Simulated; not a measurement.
# Se4Cu2O10, r2SCAN: a self-consistent calculation at fixed positions

Program: an electronic-structure code (development build), plane waves with its own PAW datasets. The cell is a slab in vacuum. It was generated, and needn't be a real material.

## Input

Lengths are in Å, energies in eV and positions fractional. Keys for the starting density, mixing and convergence are left out.

```yaml
crystal:
  lattice:
    - [7.844183, 0.0, 0.0]
    - [2.236521, -6.129237, 0.0]
    - [0.0, 0.0, 14.633633]
  atoms:
    - { symbol: Se, position: [0.250693, 0.042714, 0.225574] }
    - { symbol: Se, position: [0.376935, 0.560645, 0.141712] }
    - { symbol: Se, position: [0.860635, 0.61163, 0.10105] }
    - { symbol: Se, position: [0.729323, 0.085971, 0.190759] }
    - { symbol: Cu, position: [0.505175, 0.980304, 0.010743] }
    - { symbol: Cu, position: [0.005238, 0.991129, 0.015815] }
    - { symbol: O, position: [0.283383, 0.877636, 0.123254] }
    - { symbol: O, position: [0.808375, 0.806774, 0.201654] }
    - { symbol: O, position: [0.430237, 0.948087, 0.286609] }
    - { symbol: O, position: [0.219024, 0.538035, 0.210753] }
    - { symbol: O, position: [0.663648, 0.70196, 0.041956] }
    - { symbol: O, position: [0.873957, 0.136689, 0.120437] }
    - { symbol: O, position: [0.098255, 0.962051, 0.288625] }
    - { symbol: O, position: [0.545131, 0.524832, 0.209536] }
    - { symbol: O, position: [0.994479, 0.695305, 0.046309] }
    - { symbol: O, position: [0.549766, 0.111189, 0.119017] }
kpoints:
  mp_grid: { grid: [3, 3, 1], shift: [0.5, 0.5, 0.0] }
magnetization:
  spin_polarized: false
scf:
  occupations: { method: fermi_dirac }
  lower_state_search: "off"
hamiltonian:
  pseudopotentials: { kind: paw }
  xc: r2scan
basis:
  ecutwfc: 500
```

## Result

- Free energy: -40838.5805 eV per cell, -2552.4113 eV per atom (its zero depends on the PAW datasets)
- Energy extrapolated to zero smearing: -40838.4358 eV per cell
- Valence electrons: 162
- k-points at the start of the run: 5
- Spin: not polarised

Electrons near each atom are the smooth valence density's integral over a sphere (radii in Å: Se 1.40, Cu 1.40, O 0.95). The spheres may overlap, only waves up to 11 Å⁻¹ are summed, and the values aren't ionic charges.

| Atom | Electrons |
|---|---|
| Se 1 | 16.70 |
| Se 2 | 16.77 |
| Se 3 | 16.83 |
| Se 4 | 16.75 |
| Cu 5 | 18.54 |
| Cu 6 | 18.33 |
| O 7 | 5.70 |
| O 8 | 5.78 |
| O 9 | 5.75 |
| O 10 | 5.71 |
| O 11 | 5.79 |
| O 12 | 5.84 |
| O 13 | 5.57 |
| O 14 | 5.79 |
| O 15 | 5.94 |
| O 16 | 5.78 |

Long-wave Fourier components of the smooth valence density, as its integral over the cell times exp(-iG·r), in electrons:

| h k l | d, Å | Re | Im |
|---|---|---|---|
| 0 0 1 | 14.634 | 93.7 | -99.1 |
| 1 0 0 | 7.369 | -5.84 | 1.89 |
| 0 0 2 | 7.317 | -2.50 | -75.4 |
| 1 0 1 | 6.582 | -4.81 | 20.3 |
| 1 0 -1 | 6.582 | 5.71 | 5.33 |
| 0 1 0 | 6.129 | 46.6 | 24.0 |
| 1 1 0 | 5.787 | 3.21 | 2.77 |
| 0 1 1 | 5.653 | 34.2 | -0.73 |
| 0 1 -1 | 5.653 | 14.8 | 38.7 |
| 1 1 1 | 5.382 | -1.06 | -1.60 |
| 1 1 -1 | 5.382 | -5.33 | 15.2 |
| 1 0 2 | 5.192 | 22.1 | 19.8 |
| 1 0 -2 | 5.192 | -1.68 | 13.7 |
| 0 0 3 | 4.878 | -8.97 | -10.4 |

This state isn't known to be the ground state.
